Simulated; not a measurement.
# YSn6Be6, r2SCAN: a self-consistent calculation at fixed positions

Program: an electronic-structure code (development build), plane waves with its own PAW datasets. The cell is a known structure type with other elements put in, at an estimated volume, with no exact symmetry. It was generated, and needn't be a real material.

## Input

Lengths are in Å, energies in eV and positions fractional. Keys for the starting density, mixing and convergence are left out.

```yaml
crystal:
  lattice:
    - [2.60870004, 4.62902071, -0.02970543]
    - [-2.6235285, 4.63758138, 0.00467684]
    - [-0.05609926, -0.02357723, 8.61999888]
  atoms:
    - { symbol: "Y", position: [0.058856, 0.935456, 0.010671] }
    - { symbol: Sn, position: [0.33777, 0.242461, 0.476131] }
    - { symbol: Sn, position: [0.599427, 0.640654, 0.49365] }
    - { symbol: Sn, position: [0.30695, 0.3393, 0.021516] }
    - { symbol: Sn, position: [0.684061, 0.606861, 0.98935] }
    - { symbol: Sn, position: [0.027496, 0.030319, 0.672651] }
    - { symbol: Sn, position: [0.953052, 0.016222, 0.389937] }
    - { symbol: Be, position: [0.478747, 0.61562, 0.799229] }
    - { symbol: Be, position: [0.49317, 0.951939, 0.759438] }
    - { symbol: Be, position: [0.038968, 0.520378, 0.760166] }
    - { symbol: Be, position: [0.001207, 0.564574, 0.279608] }
    - { symbol: Be, position: [0.526867, 0.96762, 0.260812] }
    - { symbol: Be, position: [0.555665, 0.480447, 0.260285] }
kpoints:
  mp_grid: { grid: [4, 4, 2], shift: [0.5, 0.0, 0.0] }
magnetization:
  spin_polarized: false
scf:
  occupations: { method: gaussian, width: 0.0193 }
  lower_state_search: "off"
hamiltonian:
  pseudopotentials: { kind: paw }
  xc: r2scan
basis:
  ecutwfc: 500
```

## Result

- Free energy: -40640.4502 eV per cell, -3126.1885 eV per atom (its zero depends on the PAW datasets)
- Energy extrapolated to zero smearing: -40640.4498 eV per cell
- Valence electrons: 107
- k-points at the start of the run: 16
- Spin: not polarised

Electrons near each atom are the smooth valence density's integral over a sphere (radii in Å: Y 1.40, Sn 1.40, Be 1.31). The spheres may overlap, only waves up to 11 Å⁻¹ are summed, and the values aren't ionic charges.

| Atom | Electrons |
|---|---|
| Y 1 | 9.12 |
| Sn 2 | 12.60 |
| Sn 3 | 12.55 |
| Sn 4 | 12.55 |
| Sn 5 | 12.76 |
| Sn 6 | 12.60 |
| Sn 7 | 12.60 |
| Be 8 | 2.59 |
| Be 9 | 2.02 |
| Be 10 | 1.64 |
| Be 11 | 1.88 |
| Be 12 | 1.97 |
| Be 13 | 1.96 |

Long-wave Fourier components of the smooth valence density, as its integral over the cell times exp(-iG·r), in electrons:

| h k l | d, Å | Re | Im |
|---|---|---|---|
| 0 0 1 | 8.619 | -5.91 | -0.85 |
| 1 1 0 | 4.633 | 7.99 | -9.46 |
| 0 1 0 | 4.562 | 5.79 | -3.02 |
| 1 0 0 | 4.550 | 3.16 | -4.54 |
| 0 0 2 | 4.310 | 37.9 | 4.90 |
| 1 1 -1 | 4.090 | -12.5 | 0.17 |
| 1 1 1 | 4.072 | 2.04 | 7.04 |
| 1 0 -1 | 4.047 | -1.33 | -5.10 |
| 0 1 1 | 4.047 | -15.5 | 7.13 |
| 0 1 -1 | 4.018 | -11.1 | 2.11 |
| 1 0 1 | 4.000 | 1.07 | 1.70 |
| 1 1 -2 | 3.164 | -8.42 | -3.48 |
| 1 0 -2 | 3.151 | -8.96 | -1.27 |
| 1 1 2 | 3.147 | -11.4 | -3.86 |

This state isn't known to be the ground state.
